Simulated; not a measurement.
# Cs2Ge2Cd2, r2SCAN with spin-orbit coupling: a self-consistent calculation at fixed positions

Program: an electronic-structure code (development build), plane waves with its own PAW datasets. The cell is a known structure type with other elements put in, then strained and with its atoms displaced. It was generated, and needn't be a real material.

## Input

Lengths are in Å, energies in eV and positions fractional. Keys for the starting density, mixing and convergence are left out.

```yaml
crystal:
  lattice:
    - [5.033733, 0.079183, 0.027717]
    - [-2.448292, 3.907005, 0.189121]
    - [0.055434, 0.468762, 10.084073]
  atoms:
    - { symbol: Cs, position: [0.992933, 0.004891, 0.991205] }
    - { symbol: Cs, position: [0.022488, 0.021029, 0.500832] }
    - { symbol: Ge, position: [0.327125, 0.650976, 0.748681] }
    - { symbol: Ge, position: [0.696397, 0.338143, 0.253344] }
    - { symbol: Cd, position: [0.343913, 0.67644, 0.252535] }
    - { symbol: Cd, position: [0.593692, 0.291733, 0.741275] }
kpoints:
  mp_grid: { grid: [4, 5, 2], shift: [0.5, 0.5, 0.5] }
magnetization:
  noncollinear: true
  spin_orbit: true
scf:
  occupations: { method: fermi_dirac }
hamiltonian:
  pseudopotentials: { kind: paw_fr }
  xc: r2scan
basis:
  ecutwfc: 500
```

## Result

- Free energy: -36466.0673 eV per cell, -6077.6779 eV per atom (its zero depends on the PAW datasets)
- Energy extrapolated to zero smearing: -36465.9835 eV per cell
- Valence electrons: 86
- k-points at the start of the run: 20
- Spin: spinor wavefunctions, with every site's spin moment under 0.01 μB

Electrons near each atom are the smooth valence density's integral over a sphere (radii in Å: Cs 1.40, Ge 1.40, Cd 1.40). The spheres may overlap, only waves up to 11 Å⁻¹ are summed, and the values aren't ionic charges.

| Atom | Electrons |
|---|---|
| Cs 1 | 6.70 |
| Cs 2 | 6.72 |
| Ge 3 | 12.84 |
| Ge 4 | 12.76 |
| Cd 5 | 18.75 |
| Cd 6 | 18.83 |

Long-wave Fourier components of the smooth valence density, as its integral over the cell times exp(-iG·r), in electrons:

| h k l | d, Å | Re | Im |
|---|---|---|---|
| 0 0 1 | 10.046 | -1.77 | 0.47 |
| 0 0 2 | 5.023 | -46.7 | -0.44 |
| 1 0 0 | 4.302 | -21.6 | -4.27 |
| 1 -1 0 | 4.177 | -15.5 | 0.41 |
| 1 0 1 | 4.044 | -0.31 | -5.11 |
| 0 1 0 | 3.931 | -14.2 | -2.26 |
| 1 -1 -1 | 3.920 | -9.14 | -3.93 |
| 1 0 -1 | 3.870 | 2.31 | 5.90 |
| 1 -1 1 | 3.797 | 10.1 | 5.97 |
| 0 1 1 | 3.788 | 10.9 | 3.66 |
| 0 1 -1 | 3.546 | -9.52 | -1.31 |
| 1 0 2 | 3.370 | 36.2 | 4.44 |
| 0 0 3 | 3.349 | 3.89 | 0.79 |
| 1 -1 -2 | 3.285 | 31.0 | -0.37 |

A later search on this cell and these settings reached a state 23 meV per atom lower, so the state above isn't the ground state.
